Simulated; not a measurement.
# Li2Br4Cs2, r2SCAN: a self-consistent calculation at fixed positions

Program: an electronic-structure code (development build), plane waves with its own PAW datasets. The cell is a known structure type with other elements put in, then strained and with its atoms displaced. It was generated, and needn't be a real material.

## Input

Lengths are in Å, energies in eV and positions fractional. Keys for the starting density, mixing and convergence are left out.

```yaml
crystal:
  lattice:
    - [-0.001179, 4.574875, -0.010838]
    - [7.662165, -2.289481, -0.187728]
    - [0.195549, 0.019009, -7.645854]
  atoms:
    - { symbol: Li, position: [0.096044, 0.212171, 0.25717] }
    - { symbol: Li, position: [0.919385, 0.801844, 0.777719] }
    - { symbol: Br, position: [0.008457, 0.012991, 0.98897] }
    - { symbol: Br, position: [0.984237, 0.010881, 0.497683] }
    - { symbol: Br, position: [0.252971, 0.583238, 0.729425] }
    - { symbol: Br, position: [0.66852, 0.385069, 0.255119] }
    - { symbol: Cs, position: [0.602439, 0.240574, 0.748384] }
    - { symbol: Cs, position: [0.387415, 0.740128, 0.253112] }
kpoints:
  mp_grid: { grid: [4, 3, 3], shift: [0.5, 0.5, 0.5] }
magnetization:
  spin_polarized: false
scf:
  occupations: { method: fermi_dirac, width: 0.0307 }
  lower_state_search: "off"
hamiltonian:
  pseudopotentials: { kind: paw }
  xc: r2scan
basis:
  ecutwfc: 500
```

## Result

- Free energy: -22968.2748 eV per cell, -2871.0343 eV per atom (its zero depends on the PAW datasets)
- Energy extrapolated to zero smearing: -22968.2748 eV per cell
- Valence electrons: 52
- k-points at the start of the run: 18
- Spin: not polarised

Electrons near each atom are the smooth valence density's integral over a sphere (radii in Å: Li 1.40, Br 1.40, Cs 1.40). The spheres may overlap, only waves up to 11 Å⁻¹ are summed, and the values aren't ionic charges.

| Atom | Electrons |
|---|---|
| Li 1 | 2.71 |
| Li 2 | 2.62 |
| Br 3 | 6.19 |
| Br 4 | 6.17 |
| Br 5 | 6.10 |
| Br 6 | 6.12 |
| Cs 7 | 6.71 |
| Cs 8 | 6.69 |

Long-wave Fourier components of the smooth valence density, as its integral over the cell times exp(-iG·r), in electrons:

| h k l | d, Å | Re | Im |
|---|---|---|---|
| 0 1 0 | 7.654 | 3.76 | -2.06 |
| 0 0 1 | 7.638 | -0.95 | 0.29 |
| 0 1 1 | 5.549 | 2.39 | 0.73 |
| 0 1 -1 | 5.274 | -0.59 | -0.47 |
| 1 -1 0 | 4.384 | 2.86 | 0.58 |
| 1 0 0 | 4.382 | 2.65 | -0.84 |
| 1 0 1 | 3.833 | 0.58 | 2.15 |
| 0 2 0 | 3.827 | -1.27 | -1.49 |
| 0 0 2 | 3.819 | -12.6 | 0.88 |
| 1 -1 -1 | 3.819 | -1.28 | -0.08 |
| 1 -1 1 | 3.786 | 2.46 | -2.39 |
| 1 0 -1 | 3.770 | 0.23 | -2.04 |
| 0 2 1 | 3.493 | 4.53 | 2.28 |
| 0 1 2 | 3.489 | 12.3 | 1.81 |

This state isn't known to be the ground state.
